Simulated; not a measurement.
# SnSe4Cu2Cd, r2SCAN: a self-consistent calculation at fixed positions

Program: an electronic-structure code (development build), plane waves with its own PAW datasets. The cell is a known structure type with other elements put in, then strained and with its atoms displaced. It was generated, and needn't be a real material.

## Input

Lengths are in Å, energies in eV and positions fractional. Keys for the starting density, mixing and convergence are left out.

```yaml
crystal:
  lattice:
    - [-0.043512, 5.680221, -0.100227]
    - [5.779965, -0.043512, -0.003443]
    - [2.871599, 2.916521, -5.698374]
  atoms:
    - { symbol: Sn, position: [0.49899, 0.524094, 0.993577] }
    - { symbol: Se, position: [0.380983, 0.388159, 0.741505] }
    - { symbol: Se, position: [0.600463, 0.136889, 0.267166] }
    - { symbol: Se, position: [0.899283, 0.896972, 0.714925] }
    - { symbol: Se, position: [0.134314, 0.604315, 0.272931] }
    - { symbol: Cu, position: [0.757798, 0.267349, 0.493132] }
    - { symbol: Cu, position: [0.253697, 0.730848, 0.504544] }
    - { symbol: Cd, position: [0.018552, 0.995732, 0.986696] }
kpoints:
  mp_grid: { grid: [4, 4, 3], shift: [0.5, 0.0, 0.5] }
magnetization:
  spin_polarized: false
scf:
  occupations: { method: gaussian, width: 0.0727 }
  lower_state_search: "off"
hamiltonian:
  pseudopotentials: { kind: paw }
  xc: r2scan
basis:
  ecutwfc: 500
```

## Result

- Free energy: -49484.8118 eV per cell, -6185.6015 eV per atom (its zero depends on the PAW datasets)
- Energy extrapolated to zero smearing: -49484.8118 eV per cell
- Valence electrons: 136
- k-points at the start of the run: 24
- Spin: not polarised

Electrons near each atom are the smooth valence density's integral over a sphere (radii in Å: Sn 1.40, Se 1.40, Cu 1.40, Cd 1.40). The spheres may overlap, only waves up to 11 Å⁻¹ are summed, and the values aren't ionic charges.

| Atom | Electrons |
|---|---|
| Sn 1 | 12.41 |
| Se 2 | 15.25 |
| Se 3 | 15.13 |
| Se 4 | 15.20 |
| Se 5 | 15.32 |
| Cu 6 | 18.62 |
| Cu 7 | 18.66 |
| Cd 8 | 18.81 |

Long-wave Fourier components of the smooth valence density, as its integral over the cell times exp(-iG·r), in electrons:

| h k l | d, Å | Re | Im |
|---|---|---|---|
| 0 0 1 | 5.644 | -13.3 | 1.50 |
| 0 1 1 | 5.148 | 6.07 | 3.80 |
| 1 0 1 | 5.145 | 4.05 | 1.00 |
| 0 1 0 | 5.141 | 0.70 | -0.58 |
| 1 0 0 | 5.002 | 5.31 | -5.40 |
| 1 -1 0 | 4.081 | -6.43 | 0.55 |
| 1 1 1 | 4.020 | -6.81 | 0.07 |
| 1 -1 1 | 3.346 | 52.1 | 45.4 |
| 1 1 2 | 3.315 | 50.9 | -45.8 |
| 1 -1 -1 | 3.270 | 53.1 | -48.7 |
| 1 1 0 | 3.235 | 55.4 | 41.7 |
| 1 0 2 | 3.188 | 8.48 | 0.38 |
| 0 1 2 | 3.156 | 7.80 | 2.23 |
| 0 1 -1 | 3.151 | 10.2 | -2.08 |

This state isn't known to be the ground state.
